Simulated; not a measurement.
# Cu4As2Se6, a composed functional: a self-consistent calculation at fixed positions

Program: an electronic-structure code (development build), plane waves with its own PAW datasets. The cell is a known structure type with other elements put in, at an estimated volume. It was generated, and needn't be a real material.

## Input

Lengths are in Å, energies in eV and positions fractional. Keys for the starting density, mixing and convergence are left out.

```yaml
crystal:
  lattice:
    - [6.889849, 0.0, 0.0]
    - [3.444925, -6.035932, 0.0]
    - [2.187618, 0.0, -6.533547]
  atoms:
    - { symbol: Cu, position: [0.91333, 0.17314, 0.50006] }
    - { symbol: Cu, position: [0.08647, 0.82686, 6.0e-05] }
    - { symbol: Cu, position: [0.26812, 0.49354, 0.49537] }
    - { symbol: Cu, position: [0.76166, 0.50646, 0.99537] }
    - { symbol: As, position: [0.61403, 0.82826, 0.47698] }
    - { symbol: As, position: [0.44229, 0.17174, 0.97698] }
    - { symbol: Se, position: [0.3054, 0.1622, 0.35999] }
    - { symbol: Se, position: [0.4676, 0.8378, 0.85999] }
    - { symbol: Se, position: [0.63438, 0.50884, 0.36828] }
    - { symbol: Se, position: [0.14322, 0.49116, 0.86828] }
    - { symbol: Se, position: [0.9764, 0.8315, 0.37532] }
    - { symbol: Se, position: [0.8079, 0.1685, 0.87532] }
kpoints:
  mp_grid: { grid: [3, 3, 3], shift: [0.0, 0.5, 0.0] }
magnetization:
  spin_polarized: false
scf:
  occupations: { method: fermi_dirac, width: 0.0741 }
  lower_state_search: "off"
hamiltonian:
  pseudopotentials: { kind: paw }
  xc: { exchange: { b88: 0.35, rpw86: 0.65 }, correlation: pbe }
basis:
  ecutwfc: 420
```

## Result

- Free energy: -69317.7442 eV per cell, -5776.4787 eV per atom (its zero depends on the PAW datasets)
- Energy extrapolated to zero smearing: -69317.6796 eV per cell
- Valence electrons: 202
- k-points at the start of the run: 10
- Spin: not polarised

Electrons near each atom are the smooth valence density's integral over a sphere (radii in Å: Cu 1.40, As 1.40, Se 1.40). The spheres may overlap, only waves up to 11 Å⁻¹ are summed, and the values aren't ionic charges.

| Atom | Electrons |
|---|---|
| Cu 1 | 18.47 |
| Cu 2 | 18.47 |
| Cu 3 | 18.49 |
| Cu 4 | 18.49 |
| As 5 | 14.08 |
| As 6 | 14.08 |
| Se 7 | 15.04 |
| Se 8 | 15.04 |
| Se 9 | 15.11 |
| Se 10 | 15.11 |
| Se 11 | 15.10 |
| Se 12 | 15.10 |

Long-wave Fourier components of the smooth valence density, as its integral over the cell times exp(-iG·r), in electrons:

| h k l | d, Å | Re | Im |
|---|---|---|---|
| 0 1 0 | 6.036 | -5.96 | 0.00 |
| 1 0 0 | 5.746 | 6.95 | 2.71 |
| 1 1 0 | 5.746 | 6.95 | 2.71 |
| 1 0 1 | 5.074 | 2.07 | 3.46 |
| 1 1 1 | 5.074 | -2.07 | -3.46 |
| 0 1 1 | 4.434 | 3.05 | 6.73 |
| 0 1 -1 | 4.434 | -3.05 | 6.73 |
| 1 0 -1 | 3.818 | 0.36 | 3.88 |
| 1 1 -1 | 3.818 | -0.36 | -3.88 |
| 1 2 0 | 3.426 | 1.41 | 0.03 |
| 1 -1 0 | 3.426 | 1.41 | 0.03 |
| 0 0 2 | 3.267 | 74.3 | 75.8 |
| 2 1 0 | 3.267 | 91.7 | 54.8 |
| 1 2 1 | 3.266 | 71.0 | 78.1 |

This state isn't known to be the ground state.
